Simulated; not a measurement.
# Ba2BiYO6, r2SCAN: a self-consistent calculation at fixed positions

Program: an electronic-structure code (development build), plane waves with its own PAW datasets. The cell matches entry 2002487 of the Crystallography Open Database, at 1.031 times its volume per atom.

## Input

Lengths are in Å, energies in eV and positions fractional. Keys for the starting density, mixing and convergence are left out.

```yaml
crystal:
  lattice:
    - [0.0, 4.328402, 4.328402]
    - [4.328402, 0.0, 4.328402]
    - [4.328402, 4.328402, 0.0]
  atoms:
    - { symbol: Ba, position: [0.25, 0.25, 0.25] }
    - { symbol: Ba, position: [0.75, 0.75, 0.75] }
    - { symbol: Bi, position: [0.0, 0.0, 0.0] }
    - { symbol: "Y", position: [0.5, 0.5, 0.5] }
    - { symbol: O, position: [0.754, 0.246, 0.246] }
    - { symbol: O, position: [0.246, 0.754, 0.246] }
    - { symbol: O, position: [0.246, 0.754, 0.754] }
    - { symbol: O, position: [0.754, 0.246, 0.754] }
    - { symbol: O, position: [0.246, 0.246, 0.754] }
    - { symbol: O, position: [0.754, 0.754, 0.246] }
kpoints:
  mp_grid: { grid: [4, 4, 4], shift: [0.0, 0.0, 0.0] }
magnetization:
  spin_polarized: false
scf:
  occupations: { method: fermi_dirac }
  lower_state_search: "off"
hamiltonian:
  pseudopotentials: { kind: paw }
  xc: r2scan
total_charge: 1
basis:
  ecutwfc: 500
```

## Result

- Free energy: -31630.5100 eV per cell, -3163.0510 eV per atom (its zero depends on the PAW datasets)
- Energy extrapolated to zero smearing: -31630.4059 eV per cell
- Valence electrons: 81
- k-points at the start of the run: 8
- Spin: not polarised

Electrons near each atom are the smooth valence density's integral over a sphere (radii in Å: Ba 1.40, Bi 1.40, Y 1.40, O 0.95). The spheres may overlap, only waves up to 11 Å⁻¹ are summed, and the values aren't ionic charges.

| Atom | Electrons |
|---|---|
| Ba 1 | 7.27 |
| Ba 2 | 7.27 |
| Bi 3 | 12.97 |
| Y 4 | 9.13 |
| O 5 | 5.63 |
| O 6 | 5.63 |
| O 7 | 5.63 |
| O 8 | 5.63 |
| O 9 | 5.63 |
| O 10 | 5.63 |

Long-wave Fourier components of the smooth valence density, as its integral over the cell times exp(-iG·r), in electrons:

| h k l | d, Å | Re | Im |
|---|---|---|---|
| 0 0 1 | 4.998 | 4.14 | 0.00 |
| 0 1 0 | 4.998 | 4.14 | 0.00 |
| 1 0 0 | 4.998 | 4.14 | 0.00 |
| 1 1 1 | 4.998 | 4.14 | 0.00 |
| 0 1 1 | 4.328 | 17.1 | 0.00 |
| 1 0 1 | 4.328 | 17.1 | 0.00 |
| 1 1 0 | 4.328 | 17.1 | 0.00 |
| 0 1 -1 | 3.061 | 11.2 | 0.00 |
| 1 0 -1 | 3.061 | 11.2 | 0.00 |
| 1 1 2 | 3.061 | 11.2 | 0.00 |
| 1 2 1 | 3.061 | 11.2 | 0.00 |
| 1 -1 0 | 3.061 | 11.2 | 0.00 |
| 2 1 1 | 3.061 | 11.2 | 0.00 |
| 0 1 2 | 2.610 | 2.01 | 0.00 |

This state isn't known to be the ground state.
